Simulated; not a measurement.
# C31, r2SCAN: a self-consistent calculation at fixed positions

Program: an electronic-structure code (development build), plane waves with its own PAW datasets. The cell is a crystal's, with a point defect. It was generated, and needn't be a real material.

## Input

Lengths are in Å, energies in eV and positions fractional. Keys for the starting density, mixing and convergence are left out.

```yaml
crystal:
  lattice:
    - [-3.59442244, 3.59442244, 3.59442244]
    - [3.59442244, -3.59442244, 3.59442244]
    - [3.59442244, 3.59442244, -3.59442244]
  atoms:
    - { symbol: C, position: [0.0, 0.0, 0.006681833], spin: 0.25 }
    - { symbol: C, position: [0.0, 0.256681833, 0.75], spin: 0.25 }
    - { symbol: C, position: [0.0, 0.5, 0.5] }
    - { symbol: C, position: [0.0, 0.75, 0.25] }
    - { symbol: C, position: [0.256681833, 0.0, 0.75], spin: 0.25 }
    - { symbol: C, position: [0.25, 0.25, 0.5] }
    - { symbol: C, position: [0.25, 0.5, 0.25] }
    - { symbol: C, position: [0.25, 0.75, 0.0] }
    - { symbol: C, position: [0.5, 0.0, 0.5] }
    - { symbol: C, position: [0.5, 0.25, 0.25] }
    - { symbol: C, position: [0.5, 0.5, 0.0] }
    - { symbol: C, position: [0.5, 0.75, 0.75] }
    - { symbol: C, position: [0.75, 0.0, 0.25] }
    - { symbol: C, position: [0.75, 0.25, 0.0] }
    - { symbol: C, position: [0.75, 0.5, 0.75] }
    - { symbol: C, position: [0.743318167, 0.743318167, 0.493318167], spin: 0.25 }
    - { symbol: C, position: [0.25, 0.25, 0.25] }
    - { symbol: C, position: [0.25, 0.5, 0.0] }
    - { symbol: C, position: [0.25, 0.75, 0.75] }
    - { symbol: C, position: [0.25, 0.0, 0.5] }
    - { symbol: C, position: [0.5, 0.25, 0.0] }
    - { symbol: C, position: [0.5, 0.5, 0.75] }
    - { symbol: C, position: [0.5, 0.75, 0.5] }
    - { symbol: C, position: [0.5, 0.0, 0.25] }
    - { symbol: C, position: [0.75, 0.25, 0.75] }
    - { symbol: C, position: [0.75, 0.5, 0.5] }
    - { symbol: C, position: [0.75, 0.75, 0.25] }
    - { symbol: C, position: [0.75, 0.0, 0.0] }
    - { symbol: C, position: [0.0, 0.25, 0.5] }
    - { symbol: C, position: [0.0, 0.5, 0.25] }
    - { symbol: C, position: [0.0, 0.75, 0.0] }
kpoints:
  mp_grid: { grid: [4, 4, 4], shift: [0.5, 0.5, 0.5] }
magnetization:
  spin_polarized: true
scf:
  occupations: { method: fermi_dirac }
hamiltonian:
  pseudopotentials: { kind: paw }
  xc: r2scan
basis:
  ecutwfc: 500
total_charge: 1
```

## Result

- Free energy: -7804.0001 eV per cell, -251.7419 eV per atom (its zero depends on the PAW datasets)
- Energy extrapolated to zero smearing: -7803.9481 eV per cell
- Valence electrons: 123
- k-points at the start of the run: 6
- Spin: collinear
- Total spin moment of the cell: about 1.0 μB

Electrons near each atom are the smooth valence density's integral over a sphere (radii in Å: C 1.06). The spheres may overlap, only waves up to 11 Å⁻¹ are summed, and the values aren't ionic charges. The spin moments are the program's own, from other spheres that don't overlap.

| Atom | Electrons | Spin moment, μB |
|---|---|---|
| C 1 | 4.25 | 0.13 |
| C 2 | 4.25 | 0.13 |
| C 3 | 4.61 | 0.01 |
| C 4 | 4.61 | 0.01 |
| C 5 | 4.25 | 0.13 |
| C 6 | 4.61 | 0.01 |
| C 7 | 4.61 | 0.01 |
| C 8 | 4.61 | 0.01 |
| C 9 | 4.61 | 0.01 |
| C 10 | 4.61 | 0.01 |
| C 11 | 4.61 | 0.01 |
| C 12 | 4.61 | 0.01 |
| C 13 | 4.61 | 0.01 |
| C 14 | 4.61 | 0.01 |
| C 15 | 4.61 | 0.01 |
| C 16 | 4.25 | 0.13 |
| C 17 | 4.62 | -0.01 |
| C 18 | 4.62 | -0.01 |
| C 19 | 4.62 | -0.01 |
| C 20 | 4.62 | -0.01 |
| C 21 | 4.62 | -0.01 |
| C 22 | 4.62 | 0.00 |
| C 23 | 4.62 | -0.01 |
| C 24 | 4.62 | 0.00 |
| C 25 | 4.62 | -0.01 |
| C 26 | 4.62 | -0.01 |
| C 27 | 4.62 | -0.01 |
| C 28 | 4.62 | -0.01 |
| C 29 | 4.62 | -0.01 |
| C 30 | 4.62 | 0.00 |
| C 31 | 4.62 | -0.01 |

Long-wave Fourier components of the smooth valence density, as its integral over the cell times exp(-iG·r), in electrons:

| h k l | d, Å | Re | Im |
|---|---|---|---|
| 0 0 1 | 5.083 | 0.00 | -3.53 |
| 0 1 0 | 5.083 | -3.53 | 0.00 |
| 0 1 -1 | 5.083 | 0.00 | 3.53 |
| 1 0 0 | 5.083 | -3.53 | 0.00 |
| 1 0 -1 | 5.083 | 0.00 | 3.53 |
| 1 -1 0 | 5.083 | -3.53 | 0.00 |
| 1 1 -1 | 3.594 | 0.00 | 3.10 |
| 1 -1 1 | 3.594 | 0.00 | -3.10 |
| 1 -1 -1 | 3.594 | 0.00 | 3.10 |
| 0 1 1 | 2.935 | 0.07 | -2.45 |
| 0 1 -2 | 2.935 | 2.45 | 0.07 |
| 0 2 -1 | 2.935 | 0.07 | 2.45 |
| 1 0 1 | 2.935 | 0.07 | -2.45 |
| 1 0 -2 | 2.935 | 2.45 | 0.07 |

This state isn't known to be the ground state.
